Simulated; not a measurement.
# Cu2La2Te2O2Si4Lu2Pt4, PBE: a self-consistent calculation at fixed positions

Program: an electronic-structure code (development build), plane waves with its own PAW datasets. The cell is a stack of two films. It was generated, and needn't be a real material.

## Input

Lengths are in Å, energies in eV and positions fractional. Keys for the starting density, mixing and convergence are left out.

```yaml
crystal:
  lattice:
    - [4.206849, 0.018617, -0.012538]
    - [0.018617, 4.13317, -0.001979]
    - [-0.059578, -0.009402, 19.823677]
  atoms:
    - { symbol: Cu, position: [0.808218, 0.072153, 0.432846] }
    - { symbol: Cu, position: [0.324987, 0.599131, 0.424555] }
    - { symbol: La, position: [0.776891, 0.599737, 0.270376] }
    - { symbol: La, position: [0.312765, 0.101832, 0.128315] }
    - { symbol: Te, position: [0.77487, 0.591025, 0.043754] }
    - { symbol: Te, position: [0.345667, 0.061053, 0.355358] }
    - { symbol: O, position: [0.85371, 0.093648, 0.189449] }
    - { symbol: O, position: [0.295086, 0.57305, 0.195782] }
    - { symbol: Si, position: [0.981452, 0.31784, 0.525829] }
    - { symbol: Si, position: [0.564023, 0.842844, 0.781054] }
    - { symbol: Si, position: [0.533489, 0.824493, 0.64715] }
    - { symbol: Si, position: [0.017597, 0.324393, 0.890471] }
    - { symbol: Lu, position: [0.02292, 0.361975, 0.714912] }
    - { symbol: Lu, position: [0.572817, 0.912428, 0.943473] }
    - { symbol: Pt, position: [0.504851, 0.417212, 0.589196] }
    - { symbol: Pt, position: [0.024531, 0.868422, 0.84289] }
    - { symbol: Pt, position: [0.012292, 0.850356, 0.584521] }
    - { symbol: Pt, position: [0.563225, 0.40028, 0.834798] }
kpoints:
  mp_grid: { grid: [4, 4, 1], shift: [0.5, 0.0, 0.5] }
magnetization:
  spin_polarized: false
scf:
  occupations: { method: fermi_dirac }
  lower_state_search: "off"
hamiltonian:
  pseudopotentials: { kind: paw }
  xc: pbe
basis:
  ecutwfc: 420
```

## Result

- Free energy: -122957.1435 eV per cell, -6830.9524 eV per atom (its zero depends on the PAW datasets)
- Energy extrapolated to zero smearing: -122957.0407 eV per cell
- Valence electrons: 242
- k-points at the start of the run: 8
- Spin: not polarised

Electrons near each atom are the smooth valence density's integral over a sphere (radii in Å: Cu 1.40, La 1.40, Te 1.40, O 0.95, Si 1.40, Lu 1.40, Pt 1.40). The spheres may overlap, only waves up to 11 Å⁻¹ are summed, and the values aren't ionic charges.

| Atom | Electrons |
|---|---|
| Cu 1 | 18.59 |
| Cu 2 | 18.51 |
| La 3 | 8.14 |
| La 4 | 8.25 |
| Te 5 | 14.35 |
| Te 6 | 14.40 |
| O 7 | 5.61 |
| O 8 | 5.60 |
| Si 9 | 3.88 |
| Si 10 | 4.22 |
| Si 11 | 4.27 |
| Si 12 | 4.42 |
| Lu 13 | 22.75 |
| Lu 14 | 23.11 |
| Pt 15 | 17.39 |
| Pt 16 | 17.60 |
| Pt 17 | 17.28 |
| Pt 18 | 17.59 |

Long-wave Fourier components of the smooth valence density, as its integral over the cell times exp(-iG·r), in electrons:

| h k l | d, Å | Re | Im |
|---|---|---|---|
| 0 0 1 | 19.823 | -14.5 | 28.8 |
| 0 0 2 | 9.912 | 10.6 | 26.4 |
| 0 0 3 | 6.608 | -6.93 | -2.94 |
| 0 0 4 | 4.956 | -31.5 | 12.7 |
| 1 0 0 | 4.207 | -3.20 | 12.2 |
| 0 1 0 | 4.133 | 0.81 | 5.13 |
| 1 0 -1 | 4.120 | -6.04 | 5.83 |
| 1 0 1 | 4.110 | -21.4 | 38.0 |
| 0 1 -1 | 4.047 | 1.11 | 27.6 |
| 0 1 1 | 4.045 | 13.4 | 0.41 |
| 0 0 5 | 3.965 | 37.3 | -8.81 |
| 1 0 -2 | 3.881 | -23.1 | 38.8 |
| 1 0 2 | 3.864 | -25.5 | -7.42 |
| 0 1 -2 | 3.816 | 27.6 | -3.24 |

This state isn't known to be the ground state.
